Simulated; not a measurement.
# W2Bi2, a composed functional: a self-consistent calculation at fixed positions

Program: an electronic-structure code (development build), plane waves with its own PAW datasets. The cell is a known structure type with other elements put in, at an estimated volume. It was generated, and needn't be a real material.

## Input

Lengths are in Å, energies in eV and positions fractional. Keys for the starting density, mixing and convergence are left out.

```yaml
crystal:
  lattice:
    - [5.392112, 0.0, 0.0]
    - [0.0, 6.52123, 0.0]
    - [0.032652, 0.0, 5.668539]
  atoms:
    - { symbol: W, position: [0.0, 0.182, 0.25] }
    - { symbol: W, position: [0.0, 0.818, 0.75] }
    - { symbol: Bi, position: [0.5, 0.68, 0.25] }
    - { symbol: Bi, position: [0.5, 0.32, 0.75] }
kpoints:
  mp_grid: { grid: [3, 2, 2], shift: [0, 0, 0] }
magnetization:
  spin_polarized: false
scf:
  occupations: { method: fermi_dirac }
hamiltonian:
  pseudopotentials: { kind: paw }
  xc:
    exchange: pbe
    correlation: pbe
    exx: { coeff: 0.205, omega: 0.316 }
basis:
  ecutwfc: 420
```

## Result

The hybrid ran on the mesh above. Its free energy and density were then corrected to a 4×3×3 mesh, by adding the change that a PBE run showed between the two meshes.

- Free energy: -45552.0193 eV per cell, -11388.0048 eV per atom (its zero depends on the PAW datasets)
- Valence electrons: 58
- k-points at the start of the run: 8
- Spin: not polarised

Electrons near each atom are the smooth valence density's integral over a sphere (radii in Å: W 1.40, Bi 1.40). The spheres may overlap, only waves up to 11 Å⁻¹ are summed, and the values aren't ionic charges.

| Atom | Electrons |
|---|---|
| W 1 | 11.62 |
| W 2 | 11.62 |
| Bi 3 | 12.52 |
| Bi 4 | 12.52 |

Long-wave Fourier components of the smooth valence density, as its integral over the cell times exp(-iG·r), in electrons:

| h k l | d, Å | Re | Im |
|---|---|---|---|
| 0 1 0 | 6.521 | -0.89 | 0.00 |
| 1 0 0 | 5.392 | -1.61 | 0.00 |
| 0 1 1 | 4.278 | 1.33 | 0.00 |
| 0 1 -1 | 4.278 | -1.33 | 0.00 |
| 1 1 0 | 4.155 | 16.9 | 0.00 |
| 1 -1 0 | 4.155 | 16.9 | 0.00 |
| 1 1 1 | 3.358 | -30.3 | 0.00 |
| 1 -1 1 | 3.358 | 30.3 | 0.00 |
| 1 1 -1 | 3.344 | 30.1 | 0.00 |
| 1 -1 -1 | 3.344 | -30.1 | 0.00 |
| 0 2 0 | 3.261 | -20.9 | 0.00 |
| 0 0 2 | 2.834 | -28.0 | 0.00 |
| 0 2 1 | 2.826 | -21.4 | 0.00 |
| 0 2 -1 | 2.826 | 21.4 | 0.00 |

This state isn't known to be the ground state.
